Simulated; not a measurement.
# K2Pt3S4, a composed functional: a self-consistent calculation at fixed positions

Program: an electronic-structure code (development build), plane waves with its own PAW datasets. The cell is a known structure type with other elements put in, then strained and with its atoms displaced. It was generated, and needn't be a real material.

## Input

Lengths are in Å, energies in eV and positions fractional. Keys for the starting density, mixing and convergence are left out.

```yaml
crystal:
  lattice:
    - [-3.314493, 5.512796, 0.211165]
    - [3.248983, 0.22047, 6.527521]
    - [3.018304, 5.338198, 0.290521]
  atoms:
    - { symbol: K, position: [0.341503, 0.729866, 0.638839] }
    - { symbol: K, position: [0.713061, 0.357141, 0.316548] }
    - { symbol: Pt, position: [0.013609, 0.022207, 0.935408] }
    - { symbol: S, position: [0.314884, 0.240598, 0.003606] }
    - { symbol: S, position: [0.8981, 0.229638, 0.75063] }
    - { symbol: S, position: [0.737838, 0.738192, 0.931415] }
    - { symbol: S, position: [0.032158, 0.71538, 0.295227] }
    - { symbol: Pt, position: [0.036317, 0.018727, 0.452235] }
    - { symbol: Pt, position: [0.463874, 0.995048, 0.022854] }
kpoints:
  mp_grid: { grid: [4, 3, 4], shift: [0.0, 0.5, 0.5] }
magnetization:
  spin_polarized: false
scf:
  occupations: { method: fermi_dirac }
  lower_state_search: "off"
hamiltonian:
  pseudopotentials: { kind: paw }
  xc: { exchange: b88, correlation: pbe }
basis:
  ecutwfc: 420
```

## Result

- Free energy: -44400.4660 eV per cell, -4933.3851 eV per atom (its zero depends on the PAW datasets)
- Energy extrapolated to zero smearing: -44400.4439 eV per cell
- Valence electrons: 96
- k-points at the start of the run: 24
- Spin: not polarised

Electrons near each atom are the smooth valence density's integral over a sphere (radii in Å: K 1.40, Pt 1.40, S 1.32). The spheres may overlap, only waves up to 11 Å⁻¹ are summed, and the values aren't ionic charges.

| Atom | Electrons |
|---|---|
| K 1 | 7.82 |
| K 2 | 7.84 |
| Pt 3 | 17.14 |
| S 4 | 5.65 |
| S 5 | 5.64 |
| S 6 | 5.26 |
| S 7 | 5.24 |
| Pt 8 | 17.01 |
| Pt 9 | 17.13 |

Long-wave Fourier components of the smooth valence density, as its integral over the cell times exp(-iG·r), in electrons:

| h k l | d, Å | Re | Im |
|---|---|---|---|
| 0 1 0 | 6.465 | 41.5 | -1.94 |
| 1 0 1 | 5.401 | -11.0 | 1.45 |
| 1 0 0 | 5.181 | 15.5 | -4.89 |
| 1 -1 0 | 5.094 | 9.90 | -7.03 |
| 0 1 1 | 5.054 | 13.4 | 0.40 |
| 0 0 1 | 4.807 | 13.8 | 0.16 |
| 1 1 1 | 4.352 | -20.7 | 4.57 |
| 1 -1 1 | 3.965 | -16.6 | 2.44 |
| 0 2 1 | 3.474 | 16.6 | -6.68 |
| 1 1 0 | 3.454 | 17.6 | -13.3 |
| 1 -2 0 | 3.377 | 17.4 | 4.58 |
| 0 1 -1 | 3.240 | 16.1 | -5.49 |
| 0 2 0 | 3.232 | 16.2 | -4.27 |
| 2 0 1 | 3.166 | -0.42 | 7.66 |

This state isn't known to be the ground state.
